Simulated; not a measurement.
# FeB2N2S2, LDA with spin-orbit coupling: a self-consistent calculation at fixed positions

Program: an electronic-structure code (development build), plane waves with its own PAW datasets. The cell is a known structure type with other elements put in, at an estimated volume. It was generated, and needn't be a real material.

## Input

Lengths are in Å, energies in eV and positions fractional. Keys for the starting density, mixing and convergence are left out.

```yaml
crystal:
  lattice:
    - [0.0, 3.790593, 0.0]
    - [5.38402, -1.895297, 0.0]
    - [1.621132, 0.0, -6.034124]
  atoms:
    - { symbol: Fe, position: [0.0, 0.0, 0.0], spin: 4, spin_axis: [0.25946, 0.0, -0.96575] }
    - { symbol: B, position: [0.75861, 0.51722, 0.778] }
    - { symbol: B, position: [0.24139, 0.48278, 0.222] }
    - { symbol: "N", position: [0.85963, 0.71926, 0.82342] }
    - { symbol: "N", position: [0.14037, 0.28074, 0.17658] }
    - { symbol: S, position: [0.6103, 0.2206, 0.7332] }
    - { symbol: S, position: [0.3897, 0.7794, 0.2668] }
kpoints:
  mp_grid: { grid: [5, 4, 3], shift: [0.5, 0.5, 0.5] }
magnetization:
  noncollinear: true
  spin_orbit: true
scf:
  occupations: { method: methfessel_paxton, width: 0.0365 }
hamiltonian:
  pseudopotentials: { kind: paw_fr }
  xc: lda
basis:
  ecutwfc: 420
```

## Result

- Free energy: -7202.9406 eV per cell, -1028.9915 eV per atom (its zero depends on the PAW datasets)
- Energy extrapolated to zero smearing: -7202.9409 eV per cell
- Valence electrons: 44
- k-points at the start of the run: 30
- Spin: spinor wavefunctions
- Total spin moment of the cell: about (-1.7, 0.0, -2.4) μB

Electrons near each atom are the smooth valence density's integral over a sphere (radii in Å: Fe 1.40, B 1.15, N 1.02, S 1.32). The spheres may overlap, only waves up to 11 Å⁻¹ are summed, and the values aren't ionic charges. The spin moments are the program's own, under a smooth weight round each atom that overlaps its neighbours', so an atom can show some of a neighbour's spin and they needn't add up to the total.

| Atom | Electrons | Spin moment (x, y, z), μB |
|---|---|---|
| Fe 1 | 15.24 | -1.45, -0.01, -2.14 |
| B 2 | 4.36 | -0.04, 0.00, -0.05 |
| B 3 | 4.36 | -0.04, 0.00, -0.05 |
| N 4 | 5.09 | -0.07, 0.00, -0.08 |
| N 5 | 5.09 | -0.07, 0.00, -0.08 |
| S 6 | 5.43 | 0.00, 0.00, 0.00 |
| S 7 | 5.43 | 0.00, 0.00, 0.00 |

Long-wave Fourier components of the smooth valence density, as its integral over the cell times exp(-iG·r), in electrons:

| h k l | d, Å | Re | Im |
|---|---|---|---|
| 0 0 1 | 6.034 | 18.3 | 0.00 |
| 0 1 0 | 5.200 | 9.46 | 0.00 |
| 0 1 1 | 4.569 | 11.7 | 0.00 |
| 1 0 0 | 3.561 | 12.3 | 0.00 |
| 1 -1 0 | 3.561 | 12.3 | 0.00 |
| 0 1 -1 | 3.514 | 11.5 | 0.00 |
| 1 0 1 | 3.194 | 2.71 | 0.00 |
| 1 -1 -1 | 3.194 | 2.71 | 0.00 |
| 0 0 2 | 3.017 | -0.34 | 0.00 |
| 0 1 2 | 2.965 | 7.21 | 0.00 |
| 1 0 -1 | 2.954 | 23.8 | 0.00 |
| 1 -1 1 | 2.954 | 23.8 | 0.00 |
| 0 2 1 | 2.651 | 12.7 | 0.00 |
| 0 2 0 | 2.600 | 3.08 | 0.00 |

This state isn't known to be the ground state.
